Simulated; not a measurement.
# Yb3Pd3Tl3, r2SCAN: a self-consistent calculation at fixed positions

Program: an electronic-structure code (development build), plane waves with its own PAW datasets. The cell matches entry 1523615 of the Crystallography Open Database, at 1.031 times its volume per atom.

## Input

Lengths are in Å, energies in eV and positions fractional. Keys for the starting density, mixing and convergence are left out.

```yaml
crystal:
  lattice:
    - [3.899524, 6.754173, 0.0]
    - [-3.899524, 6.754173, 0.0]
    - [0.0, 0.0, 3.939433]
  atoms:
    - { symbol: Yb, position: [0.585, 0.415, 0.5] }
    - { symbol: Yb, position: [0.415, 0.0, 0.5] }
    - { symbol: Yb, position: [0.0, 0.585, 0.5] }
    - { symbol: Pd, position: [0.0, 0.0, 0.5] }
    - { symbol: Pd, position: [0.3333, 0.3334, 0.0] }
    - { symbol: Pd, position: [0.6667, 0.6666, 0.0] }
    - { symbol: Tl, position: [0.245, 0.755, 0.0] }
    - { symbol: Tl, position: [0.755, 0.0, 0.0] }
    - { symbol: Tl, position: [0.0, 0.245, 0.0] }
kpoints:
  mp_grid: { grid: [3, 3, 5], shift: [0.0, 0.0, 0.5] }
magnetization:
  spin_polarized: false
scf:
  occupations: { method: fermi_dirac }
  lower_state_search: standard
hamiltonian:
  pseudopotentials: { kind: paw }
  xc: r2scan
basis:
  ecutwfc: 500
```

## Result

- Free energy: -96756.4235 eV per cell, -10750.7137 eV per atom (its zero depends on the PAW datasets)
- Energy extrapolated to zero smearing: -96756.2251 eV per cell
- Valence electrons: 165
- k-points at the start of the run: 12
- Spin: not polarised

Electrons near each atom are the smooth valence density's integral over a sphere (radii in Å: Yb 1.40, Pd 1.40, Tl 1.40). The spheres may overlap, only waves up to 11 Å⁻¹ are summed, and the values aren't ionic charges.

| Atom | Electrons |
|---|---|
| Yb 1 | 21.98 |
| Yb 2 | 21.98 |
| Yb 3 | 21.98 |
| Pd 4 | 17.46 |
| Pd 5 | 17.31 |
| Pd 6 | 17.31 |
| Tl 7 | 11.43 |
| Tl 8 | 11.42 |
| Tl 9 | 11.43 |

Long-wave Fourier components of the smooth valence density, as its integral over the cell times exp(-iG·r), in electrons:

| h k l | d, Å | Re | Im |
|---|---|---|---|
| 0 1 0 | 6.754 | -3.80 | 0.00 |
| 1 0 0 | 6.754 | -3.78 | 0.00 |
| 1 1 0 | 6.754 | -3.78 | 0.00 |
| 0 0 1 | 3.939 | -15.9 | 0.00 |
| 1 -1 0 | 3.900 | 10.2 | -18.4 |
| 1 2 0 | 3.900 | 10.2 | -18.4 |
| 2 1 0 | 3.900 | 10.2 | 18.4 |
| 0 1 1 | 3.403 | -4.67 | 0.00 |
| 0 1 -1 | 3.403 | -4.67 | 0.00 |
| 1 0 1 | 3.403 | -4.66 | 0.00 |
| 1 0 -1 | 3.403 | -4.66 | 0.00 |
| 1 1 1 | 3.403 | -4.66 | 0.00 |
| 1 1 -1 | 3.403 | -4.66 | 0.00 |
| 0 2 0 | 3.377 | 26.6 | 0.00 |

This state isn't known to be the ground state.
